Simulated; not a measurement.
# CoFe, PBE: a self-consistent calculation at fixed positions

Program: an electronic-structure code (development build), plane waves with its own PAW datasets. The cell is a known structure type with other elements put in, at an estimated volume. It was generated, and needn't be a real material.

## Input

Lengths are in Å, energies in eV and positions fractional. Keys for the starting density, mixing and convergence are left out.

```yaml
crystal:
  lattice:
    - [2.54242309, 0.0, 0.0]
    - [-1.27121155, 2.20180298, 0.0]
    - [0.0, 0.0, 4.11872541]
  atoms:
    - { symbol: Co, position: [0.333333333, 0.666666667, 0.25], spin: 2.4, spin_axis: [0.3918, -0.80049, 0.45355] }
    - { symbol: Fe, position: [0.666666667, 0.333333333, 0.75], spin: 3.2, spin_axis: [0.97121, -0.21143, -0.10973] }
kpoints:
  mp_grid: { grid: [8, 8, 5], shift: [0.0, 0.0, 0.5] }
magnetization:
  noncollinear: true
  spin_orbit: false
scf:
  occupations: { method: fermi_dirac, width: 0.0621 }
hamiltonian:
  pseudopotentials: { kind: paw }
  xc: pbe
basis:
  ecutwfc: 420
```

## Result

The moments were held by a constraint that the input above leaves out: spin_locking {"lock_directions": true}.

- Free energy: -9606.3548 eV per cell, -4803.1774 eV per atom (its zero depends on the PAW datasets)
- Energy extrapolated to zero smearing: -9606.3318 eV per cell
- Valence electrons: 33
- k-points at the start of the run: 30
- Spin: spinor wavefunctions
- Total spin moment of the cell: about (2.9, -1.7, 0.4) μB

Electrons near each atom are the smooth valence density's integral over a sphere (radii in Å: Co 1.39, Fe 1.40). The spheres may overlap, only waves up to 11 Å⁻¹ are summed, and the values aren't ionic charges. The spin moments are the program's own, under a smooth weight round each atom that overlaps its neighbours', so an atom can show some of a neighbour's spin and they needn't add up to the total.

| Atom | Electrons | Spin moment (x, y, z), μB |
|---|---|---|
| Co 1 | 16.94 | 0.63, -1.24, 0.70 |
| Fe 2 | 15.94 | 2.25, -0.50, -0.25 |

Long-wave Fourier components of the smooth valence density, as its integral over the cell times exp(-iG·r), in electrons:

| h k l | d, Å | Re | Im |
|---|---|---|---|
| 0 0 1 | 4.119 | 0.00 | -1.11 |
| 0 1 0 | 2.202 | -9.71 | 1.02 |
| 1 0 0 | 2.202 | -9.71 | -1.02 |
| 1 -1 0 | 2.202 | -9.71 | 1.02 |
| 0 0 2 | 2.059 | -18.4 | 0.00 |
| 0 1 1 | 1.942 | 15.0 | 0.58 |
| 0 1 -1 | 1.942 | -15.0 | -0.58 |
| 1 0 1 | 1.942 | -15.0 | 0.58 |
| 1 0 -1 | 1.942 | 15.0 | -0.58 |
| 1 -1 1 | 1.942 | 15.0 | 0.58 |
| 1 -1 -1 | 1.942 | -15.0 | -0.58 |
| 0 1 2 | 1.504 | 6.54 | -0.97 |
| 0 1 -2 | 1.504 | 6.54 | -0.97 |
| 1 0 2 | 1.504 | 6.54 | 0.97 |
